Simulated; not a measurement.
# ScMn6Ge6, r2SCAN: a self-consistent calculation at fixed positions

Program: an electronic-structure code (development build), plane waves with its own PAW datasets. The cell is a known structure type with other elements put in, at an estimated volume. It was generated, and needn't be a real material.

## Input

Lengths are in Å, energies in eV and positions fractional. Keys for the starting density, mixing and convergence are left out.

```yaml
crystal:
  lattice:
    - [5.106572, 0.0, 0.0]
    - [-2.553286, 4.422425, 0.0]
    - [0.0, 0.0, 7.971744]
  atoms:
    - { symbol: Sc, position: [0.0, 0.0, 0.0] }
    - { symbol: Mn, position: [0.5, 0.0, 0.2486] }
    - { symbol: Mn, position: [0.5, 0.5, 0.2486] }
    - { symbol: Mn, position: [0.0, 0.5, 0.2486] }
    - { symbol: Mn, position: [0.0, 0.5, 0.7514] }
    - { symbol: Mn, position: [0.5, 0.5, 0.7514] }
    - { symbol: Mn, position: [0.5, 0.0, 0.7514] }
    - { symbol: Ge, position: [0.3333, 0.6667, 0.5] }
    - { symbol: Ge, position: [0.6666, 0.3333, 0.5] }
    - { symbol: Ge, position: [0.3333, 0.6667, 0.0] }
    - { symbol: Ge, position: [0.6666, 0.3333, 0.0] }
    - { symbol: Ge, position: [0.0, 0.0, 0.3404] }
    - { symbol: Ge, position: [0.0, 0.0, 0.6596] }
kpoints:
  mp_grid: { grid: [4, 4, 3], shift: [0.0, 0.0, 0.5] }
magnetization:
  spin_polarized: false
scf:
  occupations: { method: gaussian, width: 0.0209 }
  lower_state_search: "off"
hamiltonian:
  pseudopotentials: { kind: paw }
  xc: r2scan
basis:
  ecutwfc: 500
```

## Result

- Free energy: -51381.1987 eV per cell, -3952.3999 eV per atom (its zero depends on the PAW datasets)
- Energy extrapolated to zero smearing: -51381.1982 eV per cell
- Valence electrons: 185
- k-points at the start of the run: 14
- Spin: not polarised

Electrons near each atom are the smooth valence density's integral over a sphere (radii in Å: Sc 1.40, Mn 1.40, Ge 1.40). The spheres may overlap, only waves up to 11 Å⁻¹ are summed, and the values aren't ionic charges.

| Atom | Electrons |
|---|---|
| Sc 1 | 9.57 |
| Mn 2 | 15.00 |
| Mn 3 | 15.00 |
| Mn 4 | 15.00 |
| Mn 5 | 15.00 |
| Mn 6 | 15.00 |
| Mn 7 | 15.00 |
| Ge 8 | 13.29 |
| Ge 9 | 13.29 |
| Ge 10 | 13.45 |
| Ge 11 | 13.45 |
| Ge 12 | 13.17 |
| Ge 13 | 13.17 |

Long-wave Fourier components of the smooth valence density, as its integral over the cell times exp(-iG·r), in electrons:

| h k l | d, Å | Re | Im |
|---|---|---|---|
| 0 0 1 | 7.972 | -3.39 | 0.00 |
| 0 1 0 | 4.422 | -16.8 | 0.00 |
| 1 0 0 | 4.422 | -16.9 | -0.01 |
| 1 -1 0 | 4.422 | -16.9 | -0.01 |
| 0 0 2 | 3.986 | -29.6 | 0.00 |
| 0 1 1 | 3.867 | -4.45 | 0.00 |
| 0 1 -1 | 3.867 | -4.45 | 0.00 |
| 1 0 1 | 3.867 | -4.45 | 0.00 |
| 1 0 -1 | 3.867 | -4.45 | 0.00 |
| 1 -1 1 | 3.867 | -4.45 | 0.00 |
| 1 -1 -1 | 3.867 | -4.45 | 0.00 |
| 0 1 2 | 2.961 | -0.35 | 0.00 |
| 0 1 -2 | 2.961 | -0.35 | 0.00 |
| 1 0 2 | 2.961 | -0.36 | -0.01 |

This state isn't known to be the ground state.
